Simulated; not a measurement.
# Na4N6, PBE: a self-consistent calculation at fixed positions

Program: an electronic-structure code (development build), plane waves with its own PAW datasets. The cell is a known structure type with other elements put in, at an estimated volume. It was generated, and needn't be a real material.

## Input

Lengths are in Å, energies in eV and positions fractional. Keys for the starting density, mixing and convergence are left out.

```yaml
crystal:
  lattice:
    - [-3.740396, 0.0, 3.495588]
    - [3.740396, 0.0, 3.495588]
    - [0.0, 5.675578, 3.495588]
  atoms:
    - { symbol: Na, position: [0.718, 0.282, 0.0] }
    - { symbol: Na, position: [0.282, 0.718, 0.0] }
    - { symbol: Na, position: [0.75, 0.25, 0.5] }
    - { symbol: Na, position: [0.25, 0.75, 0.5] }
    - { symbol: "N", position: [0.1333, 0.1333, 0.147] }
    - { symbol: "N", position: [0.2803, 0.2803, 0.853] }
    - { symbol: "N", position: [0.8667, 0.8667, 0.853] }
    - { symbol: "N", position: [0.7197, 0.7197, 0.147] }
    - { symbol: "N", position: [0.8519, 0.8519, 0.2962] }
    - { symbol: "N", position: [0.1481, 0.1481, 0.7038] }
kpoints:
  mp_grid: { grid: [4, 4, 3], shift: [0.5, 0.5, 0.5] }
magnetization:
  spin_polarized: false
scf:
  occupations: { method: fermi_dirac }
  lower_state_search: "off"
hamiltonian:
  pseudopotentials: { kind: paw }
  xc: pbe
basis:
  ecutwfc: 420
```

## Result

- Free energy: -8243.6646 eV per cell, -824.3665 eV per atom (its zero depends on the PAW datasets)
- Energy extrapolated to zero smearing: -8243.6641 eV per cell
- Valence electrons: 66
- k-points at the start of the run: 16
- Spin: not polarised

Electrons near each atom are the smooth valence density's integral over a sphere (radii in Å: Na 1.40, N 1.02). The spheres may overlap, only waves up to 11 Å⁻¹ are summed, and the values aren't ionic charges.

| Atom | Electrons |
|---|---|
| Na 1 | 8.25 |
| Na 2 | 8.25 |
| Na 3 | 8.20 |
| Na 4 | 8.20 |
| N 5 | 4.65 |
| N 6 | 4.65 |
| N 7 | 4.65 |
| N 8 | 4.65 |
| N 9 | 4.63 |
| N 10 | 4.63 |

Long-wave Fourier components of the smooth valence density, as its integral over the cell times exp(-iG·r), in electrons:

| h k l | d, Å | Re | Im |
|---|---|---|---|
| 0 0 1 | 5.676 | 8.22 | 0.00 |
| 0 1 0 | 4.658 | 6.01 | 0.00 |
| 0 1 1 | 4.658 | 6.01 | 0.00 |
| 1 0 0 | 4.658 | 6.01 | 0.00 |
| 1 0 1 | 4.658 | 6.01 | 0.00 |
| 1 -1 0 | 3.740 | -4.71 | 0.00 |
| 1 1 1 | 3.496 | -5.59 | 0.00 |
| 1 -1 1 | 3.123 | 6.99 | 0.00 |
| 1 -1 -1 | 3.123 | 6.99 | 0.00 |
| 0 1 2 | 3.040 | -8.39 | 0.00 |
| 0 1 -1 | 3.040 | -8.39 | 0.00 |
| 1 0 2 | 3.040 | -8.39 | 0.00 |
| 1 0 -1 | 3.040 | -8.39 | 0.00 |
| 1 1 0 | 2.976 | 17.5 | 0.00 |

This state isn't known to be the ground state.
